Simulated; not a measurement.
# Be6Tl2, PBE: a self-consistent calculation at fixed positions

Program: an electronic-structure code (development build), plane waves with its own PAW datasets. The cell is a known structure type with other elements put in, at an estimated volume. It was generated, and needn't be a real material.

## Input

Lengths are in Å, energies in eV and positions fractional. Keys for the starting density, mixing and convergence are left out.

```yaml
crystal:
  lattice:
    - [4.614225, 0.0, 0.0]
    - [0.0, 4.614225, 0.0]
    - [0.0, 0.0, 4.614225]
  atoms:
    - { symbol: Be, position: [0.25, 0.0, 0.5] }
    - { symbol: Be, position: [0.5, 0.75, 0.0] }
    - { symbol: Be, position: [0.75, 0.0, 0.5] }
    - { symbol: Be, position: [0.5, 0.25, 0.0] }
    - { symbol: Be, position: [0.0, 0.5, 0.75] }
    - { symbol: Be, position: [0.0, 0.5, 0.25] }
    - { symbol: Tl, position: [0.0, 0.0, 0.0] }
    - { symbol: Tl, position: [0.5, 0.5, 0.5] }
kpoints:
  mp_grid: { grid: [4, 4, 4], shift: [0.0, 0.0, 0.0] }
magnetization:
  spin_polarized: false
scf:
  occupations: { method: fermi_dirac }
  lower_state_search: "off"
hamiltonian:
  pseudopotentials: { kind: paw }
  xc: pbe
basis:
  ecutwfc: 420
```

## Result

- Free energy: -23438.9641 eV per cell, -2929.8705 eV per atom (its zero depends on the PAW datasets)
- Energy extrapolated to zero smearing: -23438.9482 eV per cell
- Valence electrons: 38
- k-points at the start of the run: 10
- Spin: not polarised

Electrons near each atom are the smooth valence density's integral over a sphere (radii in Å: Be 1.31, Tl 1.40). The spheres may overlap, only waves up to 11 Å⁻¹ are summed, and the values aren't ionic charges.

| Atom | Electrons |
|---|---|
| Be 1 | 1.87 |
| Be 2 | 1.87 |
| Be 3 | 1.87 |
| Be 4 | 1.87 |
| Be 5 | 1.87 |
| Be 6 | 1.87 |
| Tl 7 | 11.72 |
| Tl 8 | 11.72 |

Long-wave Fourier components of the smooth valence density, as its integral over the cell times exp(-iG·r), in electrons:

| h k l | d, Å | Re | Im |
|---|---|---|---|
| 0 1 1 | 3.263 | 13.6 | 0.00 |
| 0 1 -1 | 3.263 | 13.6 | 0.00 |
| 1 0 1 | 3.263 | 13.6 | 0.00 |
| 1 0 -1 | 3.263 | 13.6 | 0.00 |
| 1 1 0 | 3.263 | 13.6 | 0.00 |
| 1 -1 0 | 3.263 | 13.6 | 0.00 |
| 0 0 2 | 2.307 | 10.2 | 0.00 |
| 0 2 0 | 2.307 | 10.2 | 0.00 |
| 2 0 0 | 2.307 | 10.2 | 0.00 |
| 0 1 2 | 2.063 | 0.12 | 0.00 |
| 0 1 -2 | 2.063 | 0.12 | 0.00 |
| 0 2 1 | 2.063 | -0.12 | 0.00 |
| 0 2 -1 | 2.063 | -0.12 | 0.00 |
| 1 0 2 | 2.063 | -0.12 | 0.00 |

This state isn't known to be the ground state.
